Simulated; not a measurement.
# Mo4N2, LDA: a self-consistent calculation at fixed positions

Program: an electronic-structure code (development build), plane waves with its own PAW datasets. The cell is strained, with displaced atoms. It was generated, and needn't be a real material.

## Input

Lengths are in Å, energies in eV and positions fractional. Keys for the starting density, mixing and convergence are left out.

```yaml
crystal:
  lattice:
    - [-0.023006, 4.203945, -0.007801]
    - [4.139673, -0.023006, -0.038328]
    - [2.094837, 2.097899, -4.029]
  atoms:
    - { symbol: Mo, position: [0.256948, 0.314098, 0.446509], spin: 2, spin_axis: [-0.27443, 0.84586, 0.4574] }
    - { symbol: Mo, position: [0.028952, 0.511946, 0.006999], spin: 2, spin_axis: [0.13569, -0.76263, -0.63244] }
    - { symbol: Mo, position: [0.517053, 0.991366, 0.014051], spin: 2, spin_axis: [-0.46943, -0.55922, 0.68331] }
    - { symbol: Mo, position: [0.718555, 0.718978, 0.550626], spin: 2, spin_axis: [0.36885, -0.47053, -0.80159] }
    - { symbol: "N", position: [0.014822, 0.985532, 0.974215] }
    - { symbol: "N", position: [0.757939, 0.277121, 0.447587] }
kpoints:
  mp_grid: { grid: [5, 5, 5], shift: [0.0, 0.0, 0.5] }
magnetization:
  noncollinear: true
  spin_orbit: false
scf:
  occupations: { method: fermi_dirac }
hamiltonian:
  pseudopotentials: { kind: paw }
  xc: lda
basis:
  ecutwfc: 420
```

## Result

- Free energy: -20120.2040 eV per cell, -3353.3673 eV per atom (its zero depends on the PAW datasets)
- Energy extrapolated to zero smearing: -20120.1368 eV per cell
- Valence electrons: 66
- k-points at the start of the run: 125
- Spin: spinor wavefunctions, with every site's spin moment under 0.01 μB

Electrons near each atom are the smooth valence density's integral over a sphere (radii in Å: Mo 1.40, N 1.02). The spheres may overlap, only waves up to 11 Å⁻¹ are summed, and the values aren't ionic charges.

| Atom | Electrons |
|---|---|
| Mo 1 | 13.18 |
| Mo 2 | 13.76 |
| Mo 3 | 13.11 |
| Mo 4 | 13.04 |
| N 5 | 5.20 |
| N 6 | 5.38 |

Long-wave Fourier components of the smooth valence density, as its integral over the cell times exp(-iG·r), in electrons:

| h k l | d, Å | Re | Im |
|---|---|---|---|
| 0 0 1 | 4.005 | 1.17 | -2.14 |
| 1 0 1 | 3.728 | 0.87 | -3.93 |
| 1 0 0 | 3.716 | 1.54 | 2.48 |
| 0 1 1 | 3.705 | 2.55 | 5.50 |
| 0 1 0 | 3.650 | -2.40 | -1.51 |
| 1 -1 0 | 2.966 | -0.37 | 3.78 |
| 1 1 1 | 2.933 | 0.34 | 3.23 |
| 1 -1 -1 | 2.396 | -17.9 | -2.72 |
| 1 1 2 | 2.384 | -17.4 | 5.46 |
| 1 -1 1 | 2.372 | -16.0 | 1.54 |
| 1 1 0 | 2.349 | -16.3 | 1.44 |
| 0 1 2 | 2.263 | 7.17 | -1.12 |
| 1 0 2 | 2.258 | 6.38 | 3.14 |
| 1 0 -1 | 2.250 | 5.98 | -3.14 |

This state isn't known to be the ground state.
